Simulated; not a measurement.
# Hf2I2, a composed functional: a self-consistent calculation at fixed positions

Program: an electronic-structure code (development build), plane waves with its own PAW datasets. The cell is a known structure type with other elements put in, then strained and with its atoms displaced. It was generated, and needn't be a real material.

## Input

Lengths are in Å, energies in eV and positions fractional. Keys for the starting density, mixing and convergence are left out.

```yaml
crystal:
  lattice:
    - [4.472967, -0.008712, 0.110428]
    - [2.248766, -6.273504, 0.127034]
    - [-0.126551, 0.058379, -5.051732]
  atoms:
    - { symbol: Hf, position: [0.428163, 0.207187, 0.772491] }
    - { symbol: Hf, position: [0.601774, 0.773284, 0.275663] }
    - { symbol: I, position: [0.135027, 0.732695, 0.772726] }
    - { symbol: I, position: [0.847516, 0.251094, 0.253612] }
kpoints:
  mp_grid: { grid: [4, 3, 4], shift: [0.0, 0.5, 0.0] }
magnetization:
  spin_polarized: false
scf:
  occupations: { method: fermi_dirac }
  lower_state_search: "off"
hamiltonian:
  pseudopotentials: { kind: paw }
  xc:
    exchange: { pbe: { weight: 1.0, kappa: 0.523, mu: 0.2417 } }
    correlation: { pbe: { weight: 1.0, beta: 0.0868 } }
basis:
  ecutwfc: 420
```

## Result

- Free energy: -46479.0451 eV per cell, -11619.7613 eV per atom (its zero depends on the PAW datasets)
- Energy extrapolated to zero smearing: -46478.9507 eV per cell
- Valence electrons: 86
- k-points at the start of the run: 26
- Spin: not polarised

Electrons near each atom are the smooth valence density's integral over a sphere (radii in Å: Hf 1.40, I 1.40). The spheres may overlap, only waves up to 11 Å⁻¹ are summed, and the values aren't ionic charges.

| Atom | Electrons |
|---|---|
| Hf 1 | 23.59 |
| Hf 2 | 23.58 |
| I 3 | 14.99 |
| I 4 | 15.01 |

Long-wave Fourier components of the smooth valence density, as its integral over the cell times exp(-iG·r), in electrons:

| h k l | d, Å | Re | Im |
|---|---|---|---|
| 0 1 0 | 6.268 | 7.95 | 0.50 |
| 0 0 1 | 5.046 | 1.22 | -0.06 |
| 1 1 0 | 4.213 | -9.34 | 2.93 |
| 1 0 0 | 4.205 | -19.5 | 4.18 |
| 0 1 -1 | 3.975 | -14.3 | -5.07 |
| 0 1 1 | 3.887 | 14.4 | -2.72 |
| 1 1 -1 | 3.325 | 42.0 | 6.09 |
| 1 0 -1 | 3.294 | -34.6 | -3.28 |
| 1 0 1 | 3.170 | 35.5 | -5.06 |
| 1 1 1 | 3.151 | -38.2 | 4.42 |
| 0 2 0 | 3.134 | -52.6 | -6.06 |
| 1 2 0 | 3.057 | 5.59 | -1.73 |
| 1 -1 0 | 3.047 | -5.57 | -1.86 |
| 0 2 -1 | 2.690 | -15.3 | -4.00 |

This state isn't known to be the ground state.
